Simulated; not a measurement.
# Cu2F4Cs2, r2SCAN: a self-consistent calculation at fixed positions

Program: an electronic-structure code (development build), plane waves with its own PAW datasets. The cell is a known structure type with other elements put in, at an estimated volume. It was generated, and needn't be a real material.

## Input

Lengths are in Å, energies in eV and positions fractional. Keys for the starting density, mixing and convergence are left out.

```yaml
crystal:
  lattice:
    - [4.94365968, 0.0, 0.0]
    - [2.47182934, -6.21577214, 0.0]
    - [0.0, 0.0, -5.61591469]
  atoms:
    - { symbol: Cu, position: [0.0, 0.0, 0.75] }
    - { symbol: Cu, position: [0.0, 0.0, 0.25] }
    - { symbol: F, position: [0.104, 0.792, 0.0] }
    - { symbol: F, position: [0.896, 0.208, 0.5] }
    - { symbol: F, position: [0.896, 0.208, 0.0] }
    - { symbol: F, position: [0.104, 0.792, 0.5] }
    - { symbol: Cs, position: [0.308, 0.384, 0.75] }
    - { symbol: Cs, position: [0.692, 0.616, 0.25] }
kpoints:
  mp_grid: { grid: [4, 3, 3], shift: [0.5, 0.5, 0.0] }
magnetization:
  spin_polarized: false
scf:
  occupations: { method: fermi_dirac, width: 0.0108 }
  lower_state_search: "off"
hamiltonian:
  pseudopotentials: { kind: paw }
  xc: r2scan
basis:
  ecutwfc: 500
```

## Result

- Free energy: -27875.9140 eV per cell, -3484.4893 eV per atom (its zero depends on the PAW datasets)
- Energy extrapolated to zero smearing: -27875.9140 eV per cell
- Valence electrons: 84
- k-points at the start of the run: 12
- Spin: not polarised

Electrons near each atom are the smooth valence density's integral over a sphere (radii in Å: Cu 1.40, F 0.96, Cs 1.40). The spheres may overlap, only waves up to 11 Å⁻¹ are summed, and the values aren't ionic charges.

| Atom | Electrons |
|---|---|
| Cu 1 | 19.27 |
| Cu 2 | 19.27 |
| F 3 | 6.78 |
| F 4 | 6.78 |
| F 5 | 6.78 |
| F 6 | 6.78 |
| Cs 7 | 6.68 |
| Cs 8 | 6.68 |

Long-wave Fourier components of the smooth valence density, as its integral over the cell times exp(-iG·r), in electrons:

| h k l | d, Å | Re | Im |
|---|---|---|---|
| 0 1 0 | 6.216 | 32.4 | 0.00 |
| 1 0 0 | 4.594 | 50.1 | 0.00 |
| 1 1 0 | 4.594 | 50.1 | 0.00 |
| 0 1 1 | 4.167 | 6.59 | 0.00 |
| 0 1 -1 | 4.167 | -6.59 | 0.00 |
| 1 0 1 | 3.556 | 7.56 | 0.00 |
| 1 0 -1 | 3.556 | -7.56 | 0.00 |
| 1 1 1 | 3.556 | -7.56 | 0.00 |
| 1 1 -1 | 3.556 | 7.56 | 0.00 |
| 1 2 0 | 3.176 | 27.0 | 0.00 |
| 1 -1 0 | 3.176 | 27.0 | 0.00 |
| 0 2 0 | 3.108 | 10.8 | 0.00 |
| 0 0 2 | 2.808 | -12.3 | 0.00 |
| 1 2 1 | 2.764 | 2.32 | 0.00 |

This state isn't known to be the ground state.
